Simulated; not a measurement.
# Cd2Y, r2SCAN: a self-consistent calculation at fixed positions

Program: an electronic-structure code (development build), plane waves with its own PAW datasets. The cell is strained, with displaced atoms. It was generated, and needn't be a real material.

## Input

Lengths are in Å, energies in eV and positions fractional. Keys for the starting density, mixing and convergence are left out.

```yaml
crystal:
  lattice:
    - [4.845481, -0.078153, 0.00746]
    - [-2.490423, 4.174388, 0.064999]
    - [0.005349, 0.056912, 3.409533]
  atoms:
    - { symbol: Cd, position: [0.339232, 0.662621, 0.479243] }
    - { symbol: Cd, position: [0.669765, 0.331098, 0.517227] }
    - { symbol: "Y", position: [0.993465, 0.997604, 0.994222] }
kpoints:
  mp_grid: { grid: [5, 4, 5], shift: [0.0, 0.5, 0.5] }
magnetization:
  spin_polarized: false
scf:
  occupations: { method: fermi_dirac }
  lower_state_search: "off"
hamiltonian:
  pseudopotentials: { kind: paw }
  xc: r2scan
basis:
  ecutwfc: 500
```

## Result

- Free energy: -20397.1423 eV per cell, -6799.0474 eV per atom (its zero depends on the PAW datasets)
- Energy extrapolated to zero smearing: -20397.1045 eV per cell
- Valence electrons: 51
- k-points at the start of the run: 50
- Spin: not polarised

Electrons near each atom are the smooth valence density's integral over a sphere (radii in Å: Cd 1.40, Y 1.40). The spheres may overlap, only waves up to 11 Å⁻¹ are summed, and the values aren't ionic charges.

| Atom | Electrons |
|---|---|
| Cd 1 | 18.93 |
| Cd 2 | 18.93 |
| Y 3 | 8.83 |

Long-wave Fourier components of the smooth valence density, as the integral over the cell of the density times exp(-iG·r), in electrons:

| h k l | d, Å | Re | Im |
|---|---|---|---|
| 1 -1 0 | 4.239 | -8.55 | 0.95 |
| 0 1 0 | 4.132 | -9.10 | -0.21 |
| 1 0 0 | 4.120 | -9.19 | 0.76 |
| 0 0 1 | 3.408 | -23.1 | -0.11 |
| 1 -1 -1 | 2.674 | 13.8 | -0.60 |
| 0 1 1 | 2.673 | 19.4 | 0.69 |
| 1 0 1 | 2.652 | 14.3 | 0.17 |
| 1 -1 1 | 2.639 | 18.8 | -0.26 |
| 1 0 -1 | 2.601 | 18.9 | -0.56 |
| 0 1 -1 | 2.587 | 13.9 | -0.01 |
| 1 -2 0 | 2.429 | 26.5 | -1.49 |
| 2 -1 0 | 2.422 | 26.4 | -1.45 |
| 1 1 0 | 2.362 | 25.8 | 0.03 |
| 2 -2 0 | 2.120 | -7.04 | 1.16 |

This state isn't known to be the ground state.
